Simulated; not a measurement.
# S2Tl3CsO6, a composed functional: a self-consistent calculation at fixed positions

Program: an electronic-structure code (development build), plane waves with its own PAW datasets. The cell is a known structure type with other elements put in, at an estimated volume. It was generated, and needn't be a real material.

## Input

Lengths are in Å, energies in eV and positions fractional. Keys for the starting density, mixing and convergence are left out.

```yaml
crystal:
  lattice:
    - [2.963296, 5.132577, 0.0]
    - [-2.963296, 5.132577, 0.0]
    - [0.0, 0.0, 7.472706]
  atoms:
    - { symbol: S, position: [0.3333, 0.3334, 0.1975] }
    - { symbol: S, position: [0.6667, 0.6666, 0.8025] }
    - { symbol: Tl, position: [0.3333, 0.3334, 0.6131] }
    - { symbol: Tl, position: [0.6667, 0.6666, 0.3869] }
    - { symbol: Cs, position: [0.0, 0.0, 0.5] }
    - { symbol: O, position: [0.1956, 0.1956, 0.2863] }
    - { symbol: O, position: [0.6088, 0.1956, 0.2863] }
    - { symbol: O, position: [0.1956, 0.6088, 0.2863] }
    - { symbol: O, position: [0.3912, 0.8044, 0.7137] }
    - { symbol: O, position: [0.8044, 0.8044, 0.7137] }
    - { symbol: O, position: [0.8044, 0.3912, 0.7137] }
    - { symbol: Tl, position: [0.0, 0.0, 0.0] }
kpoints:
  mp_grid: { grid: [4, 4, 3], shift: [0.0, 0.0, 0.5] }
magnetization:
  spin_polarized: false
scf:
  occupations: { method: fermi_dirac }
  lower_state_search: "off"
hamiltonian:
  pseudopotentials: { kind: paw }
  xc: { exchange: r2scan, correlation: pbe }
basis:
  ecutwfc: 500
```

## Result

- Free energy: -45276.7334 eV per cell, -3773.0611 eV per atom (its zero depends on the PAW datasets)
- Energy extrapolated to zero smearing: -45276.7334 eV per cell
- Valence electrons: 96
- k-points at the start of the run: 17
- Spin: not polarised

Electrons near each atom are the smooth valence density's integral over a sphere (radii in Å: S 1.32, Tl 1.40, Cs 1.40, O 0.95). The spheres may overlap, only waves up to 11 Å⁻¹ are summed, and the values aren't ionic charges.

| Atom | Electrons |
|---|---|
| S 1 | 7.79 |
| S 2 | 7.79 |
| Tl 3 | 11.15 |
| Tl 4 | 11.15 |
| Cs 5 | 6.89 |
| O 6 | 5.87 |
| O 7 | 5.87 |
| O 8 | 5.87 |
| O 9 | 5.87 |
| O 10 | 5.87 |
| O 11 | 5.87 |
| Tl 12 | 11.11 |

Long-wave Fourier components of the smooth valence density, as its integral over the cell times exp(-iG·r), in electrons:

| h k l | d, Å | Re | Im |
|---|---|---|---|
| 0 0 1 | 7.473 | -17.8 | 0.00 |
| 0 1 0 | 5.133 | 0.63 | 0.00 |
| 1 0 0 | 5.133 | 0.65 | 0.00 |
| 1 1 0 | 5.133 | 0.65 | 0.00 |
| 0 1 1 | 4.231 | 1.58 | 0.00 |
| 0 1 -1 | 4.231 | 18.4 | 0.00 |
| 1 0 1 | 4.231 | 1.57 | 0.00 |
| 1 0 -1 | 4.231 | 18.4 | 0.00 |
| 1 1 1 | 4.231 | 18.4 | 0.00 |
| 1 1 -1 | 4.231 | 1.57 | 0.00 |
| 0 0 2 | 3.736 | -16.8 | 0.00 |
| 0 1 2 | 3.021 | 1.88 | 0.00 |
| 0 1 -2 | 3.021 | 21.2 | 0.00 |
| 1 0 2 | 3.021 | 1.87 | 0.00 |

This state isn't known to be the ground state.
